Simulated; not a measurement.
# Ag2Te4Ga2, PBE: a self-consistent calculation at fixed positions

Program: an electronic-structure code (development build), plane waves with its own PAW datasets. The cell is disordered. It was generated, and needn't be a real material.

## Input

Lengths are in Å, energies in eV and positions fractional. Keys for the starting density, mixing and convergence are left out.

```yaml
crystal:
  lattice:
    - [5.732033, -0.418358, 0.415955]
    - [-0.200528, 6.537823, -0.162587]
    - [0.519195, 0.51993, 6.404713]
  atoms:
    - { symbol: Ag, position: [0.656046, 0.193641, 0.555953] }
    - { symbol: Ag, position: [0.997524, 0.579986, 0.160989] }
    - { symbol: Te, position: [0.475906, 0.361314, 0.134455] }
    - { symbol: Te, position: [0.519762, 0.854459, 0.042779] }
    - { symbol: Te, position: [0.045944, 0.065164, 0.022075] }
    - { symbol: Te, position: [0.710444, 0.707755, 0.593673] }
    - { symbol: Ga, position: [0.22996, 0.886861, 0.476094] }
    - { symbol: Ga, position: [0.092371, 0.435872, 0.700827] }
kpoints:
  mp_grid: { grid: [3, 3, 3], shift: [0.0, 0.5, 0.5] }
magnetization:
  spin_polarized: false
scf:
  occupations: { method: fermi_dirac, width: 0.0194 }
  lower_state_search: "off"
hamiltonian:
  pseudopotentials: { kind: paw }
  xc: pbe
basis:
  ecutwfc: 420
```

## Result

- Free energy: -50664.9605 eV per cell, -6333.1201 eV per atom (its zero depends on the PAW datasets)
- Energy extrapolated to zero smearing: -50664.9571 eV per cell
- Valence electrons: 128
- k-points at the start of the run: 14
- Spin: not polarised

Electrons near each atom are the smooth valence density's integral over a sphere (radii in Å: Ag 1.40, Te 1.40, Ga 1.40). The spheres may overlap, only waves up to 11 Å⁻¹ are summed, and the values aren't ionic charges.

| Atom | Electrons |
|---|---|
| Ag 1 | 17.81 |
| Ag 2 | 17.84 |
| Te 3 | 13.91 |
| Te 4 | 13.92 |
| Te 5 | 13.93 |
| Te 6 | 13.97 |
| Ga 7 | 11.60 |
| Ga 8 | 11.57 |

Long-wave Fourier components of the smooth valence density, as the integral over the cell of the density times exp(-iG·r), in electrons:

| h k l | d, Å | Re | Im |
|---|---|---|---|
| 0 1 0 | 6.491 | -2.34 | 3.52 |
| 0 0 1 | 6.362 | 2.61 | -7.51 |
| 1 0 0 | 5.663 | 1.36 | 5.43 |
| 0 1 1 | 4.711 | 3.21 | 3.94 |
| 1 0 1 | 4.593 | -1.54 | -11.9 |
| 1 -1 0 | 4.531 | -13.1 | -7.73 |
| 0 1 -1 | 4.393 | -6.44 | -2.84 |
| 1 1 0 | 4.045 | -10.2 | 2.56 |
| 1 0 -1 | 3.942 | 14.2 | -12.8 |
| 1 -1 1 | 3.826 | -1.23 | 12.3 |
| 1 1 1 | 3.677 | -0.30 | -10.5 |
| 1 -1 -1 | 3.569 | 31.3 | 9.38 |
| 0 2 0 | 3.245 | -1.08 | 3.31 |
| 1 1 -1 | 3.200 | -11.4 | 0.52 |

This state isn't known to be the ground state.
